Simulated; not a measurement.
# Sc8Ni4, PBE: a self-consistent calculation at fixed positions

Program: an electronic-structure code (development build), plane waves with its own PAW datasets. The cell is a known structure type with other elements put in, then strained and with its atoms displaced. It was generated, and needn't be a real material.

## Input

Lengths are in Å, energies in eV and positions fractional. Keys for the starting density, mixing and convergence are left out.

```yaml
crystal:
  lattice:
    - [7.696062, 0.147471, 0.117576]
    - [0.123784, 6.0359, -0.074388]
    - [0.058821, -0.044336, 3.998112]
  atoms:
    - { symbol: Sc, position: [0.845708, 0.024827, 0.203424] }
    - { symbol: Sc, position: [0.176958, 0.980712, 0.787992] }
    - { symbol: Sc, position: [0.330918, 0.477139, 0.755366] }
    - { symbol: Sc, position: [0.674636, 0.545685, 0.225131] }
    - { symbol: Sc, position: [0.444139, 0.141187, 0.234856] }
    - { symbol: Sc, position: [0.574143, 0.864356, 0.717755] }
    - { symbol: Sc, position: [0.940289, 0.351906, 0.764789] }
    - { symbol: Sc, position: [0.065801, 0.635578, 0.232746] }
    - { symbol: Ni, position: [0.137452, 0.247121, 0.240349] }
    - { symbol: Ni, position: [0.865583, 0.760595, 0.704523] }
    - { symbol: Ni, position: [0.603686, 0.269357, 0.766259] }
    - { symbol: Ni, position: [0.389903, 0.717757, 0.268592] }
kpoints:
  mp_grid: { grid: [3, 3, 5], shift: [0.5, 0.5, 0.5] }
magnetization:
  spin_polarized: false
scf:
  occupations: { method: fermi_dirac }
  lower_state_search: "off"
hamiltonian:
  pseudopotentials: { kind: paw }
  xc: pbe
basis:
  ecutwfc: 420
```

## Result

- Free energy: -40445.9983 eV per cell, -3370.4999 eV per atom (its zero depends on the PAW datasets)
- Energy extrapolated to zero smearing: -40445.8141 eV per cell
- Valence electrons: 160
- k-points at the start of the run: 23
- Spin: not polarised

Electrons near each atom are the smooth valence density's integral over a sphere (radii in Å: Sc 1.40, Ni 1.38). The spheres may overlap, only waves up to 11 Å⁻¹ are summed, and the values aren't ionic charges.

| Atom | Electrons |
|---|---|
| Sc 1 | 9.84 |
| Sc 2 | 9.79 |
| Sc 3 | 9.92 |
| Sc 4 | 9.87 |
| Sc 5 | 10.08 |
| Sc 6 | 10.11 |
| Sc 7 | 10.01 |
| Sc 8 | 10.05 |
| Ni 9 | 18.08 |
| Ni 10 | 18.05 |
| Ni 11 | 18.01 |
| Ni 12 | 18.00 |

Long-wave Fourier components of the smooth valence density, as the integral over the cell of the density times exp(-iG·r), in electrons:

| h k l | d, Å | Re | Im |
|---|---|---|---|
| 1 0 0 | 7.689 | -3.54 | -0.61 |
| 0 1 0 | 6.031 | -3.38 | 0.06 |
| 1 1 0 | 4.841 | -4.58 | 1.94 |
| 1 -1 0 | 4.655 | 7.05 | 2.02 |
| 0 0 1 | 3.996 | 2.74 | -0.47 |
| 2 0 0 | 3.844 | 7.99 | 0.11 |
| 1 0 1 | 3.591 | -25.1 | -2.85 |
| 1 0 -1 | 3.502 | 27.5 | -0.67 |
| 0 1 -1 | 3.369 | -0.58 | -11.6 |
| 2 1 0 | 3.303 | -36.7 | -3.17 |
| 0 1 1 | 3.294 | 2.23 | -7.21 |
| 2 -1 0 | 3.184 | 35.7 | 2.51 |
| 1 -1 1 | 3.090 | 22.9 | -2.73 |
| 1 1 -1 | 3.082 | 26.0 | -1.24 |

This state isn't known to be the ground state. Spin polarisation was switched off, and a magnetic state may lie much lower.
